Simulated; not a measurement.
# HgAs2Cs4, a composed functional: a self-consistent calculation at fixed positions

Program: an electronic-structure code (development build), plane waves with its own PAW datasets. The cell is disordered. It was generated, and needn't be a real material.

## Input

Lengths are in Å, energies in eV and positions fractional. Keys for the starting density, mixing and convergence are left out.

```yaml
crystal:
  lattice:
    - [7.567724, 0.150322, 0.102185]
    - [-0.264124, 6.548422, -1.370654]
    - [1.130641, -0.664049, 6.913694]
  atoms:
    - { symbol: Hg, position: [0.194536, 0.64487, 0.448501] }
    - { symbol: As, position: [0.01954, 0.055427, 0.505253] }
    - { symbol: As, position: [0.446416, 0.731312, 0.151931] }
    - { symbol: Cs, position: [0.603054, 0.223367, 0.168393] }
    - { symbol: Cs, position: [0.907408, 0.691859, 0.018542] }
    - { symbol: Cs, position: [0.340319, 0.327813, 0.747566] }
    - { symbol: Cs, position: [0.640202, 0.792555, 0.595579] }
kpoints:
  mp_grid: { grid: [3, 3, 3], shift: [0.5, 0.5, 0.5] }
magnetization:
  spin_polarized: false
scf:
  occupations: { method: fermi_dirac }
  lower_state_search: "off"
hamiltonian:
  pseudopotentials: { kind: paw }
  xc: { exchange: { rpw86: 0.56, rpbe: 0.44 }, correlation: pbe }
basis:
  ecutwfc: 420
```

## Result

- Free energy: -46442.4854 eV per cell, -6634.6408 eV per atom (its zero depends on the PAW datasets)
- Energy extrapolated to zero smearing: -46442.3769 eV per cell
- Valence electrons: 86
- k-points at the start of the run: 14
- Spin: not polarised

Electrons near each atom are the smooth valence density's integral over a sphere (radii in Å: Hg 1.40, As 1.40, Cs 1.40). The spheres may overlap, only waves up to 11 Å⁻¹ are summed, and the values aren't ionic charges.

| Atom | Electrons |
|---|---|
| Hg 1 | 18.52 |
| As 2 | 13.74 |
| As 3 | 13.89 |
| Cs 4 | 6.69 |
| Cs 5 | 6.68 |
| Cs 6 | 6.69 |
| Cs 7 | 6.69 |

Long-wave Fourier components of the smooth valence density, as its integral over the cell times exp(-iG·r), in electrons:

| h k l | d, Å | Re | Im |
|---|---|---|---|
| 1 0 0 | 7.454 | -1.20 | -16.0 |
| 0 0 1 | 6.612 | -18.5 | -12.6 |
| 0 1 0 | 6.385 | -2.31 | 23.4 |
| 0 1 -1 | 5.490 | -19.1 | -5.02 |
| 1 0 1 | 5.436 | -22.7 | 22.8 |
| 1 1 0 | 4.924 | 16.0 | 7.54 |
| 1 -1 0 | 4.777 | 0.06 | 15.5 |
| 1 -1 1 | 4.691 | 3.01 | 6.69 |
| 1 0 -1 | 4.569 | -16.7 | 7.75 |
| 1 1 -1 | 4.192 | -10.9 | 6.15 |
| 0 1 1 | 4.028 | 6.23 | 0.45 |
| 1 1 1 | 3.744 | -17.1 | -18.6 |
| 2 0 0 | 3.727 | 9.23 | -5.49 |
| 2 0 1 | 3.518 | 5.78 | 13.5 |

This state isn't known to be the ground state.
